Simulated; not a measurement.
# Eu2S2, LDA +U: a self-consistent calculation at fixed positions

Program: an electronic-structure code (development build), plane waves with its own PAW datasets. The cell is a known structure type with other elements put in, at an estimated volume. It was generated, and needn't be a real material.

## Input

Lengths are in Å, energies in eV and positions fractional. Keys for the starting density, mixing and convergence are left out.

```yaml
crystal:
  lattice:
    - [2.95880383, 2.95880383, 0.0]
    - [-2.95880383, 2.95880383, 0.0]
    - [0.0, 0.0, 5.91760766]
  atoms:
    - { symbol: Eu, position: [0.0, 0.0, 0.0], spin: 7.0 }
    - { symbol: Eu, position: [0.5, 0.5, 0.5], spin: 7.0 }
    - { symbol: S, position: [0.0, 0.0, 0.5] }
    - { symbol: S, position: [0.5, 0.5, 0.0] }
kpoints:
  mp_grid: { grid: [4, 4, 3], shift: [0.5, 0.5, 0.5] }
magnetization:
  spin_polarized: true
scf:
  occupations: { method: fermi_dirac }
hamiltonian:
  pseudopotentials: { kind: paw }
  xc: lda
  hubbard:
    projectors: all-electron-ortho-atomic
    sites: [{ species: Eu, l: f, u_eff: 2.3 }]
basis:
  ecutwfc: 420
```

## Result

- Free energy: -18878.9154 eV per cell, -4719.7288 eV per atom (its zero depends on the PAW datasets)
- Energy extrapolated to zero smearing: -18878.9024 eV per cell
- Valence electrons: 46
- k-points at the start of the run: 6
- Spin: collinear
- Total spin moment of the cell: about 14.0 μB

Electrons near each atom are the smooth valence density's integral over a sphere (radii in Å: Eu 1.40, S 1.32). The spheres may overlap, only waves up to 11 Å⁻¹ are summed, and the values aren't ionic charges. The spin moments are the program's own, from other spheres that don't overlap.

| Atom | Electrons | Spin moment, μB |
|---|---|---|
| Eu 1 | 14.84 | 6.80 |
| Eu 2 | 14.84 | 6.80 |
| S 3 | 5.34 | -0.05 |
| S 4 | 5.34 | -0.05 |

Long-wave Fourier components of the smooth valence density, as its integral over the cell times exp(-iG·r), in electrons:

| h k l | d, Å | Re | Im |
|---|---|---|---|
| 0 1 1 | 3.417 | 15.1 | 0.00 |
| 0 1 -1 | 3.417 | 15.1 | 0.00 |
| 1 0 1 | 3.417 | 15.1 | 0.00 |
| 1 0 -1 | 3.417 | 15.1 | 0.00 |
| 0 0 2 | 2.959 | 24.6 | 0.00 |
| 1 1 0 | 2.959 | 24.6 | 0.00 |
| 1 -1 0 | 2.959 | 24.6 | 0.00 |
| 0 2 0 | 2.092 | 14.9 | 0.00 |
| 1 1 2 | 2.092 | 14.9 | 0.00 |
| 1 1 -2 | 2.092 | 14.9 | 0.00 |
| 1 -1 2 | 2.092 | 14.9 | 0.00 |
| 1 -1 -2 | 2.092 | 14.9 | 0.00 |
| 2 0 0 | 2.092 | 14.9 | 0.00 |
| 0 1 3 | 1.784 | 9.18 | 0.00 |

This state isn't known to be the ground state.
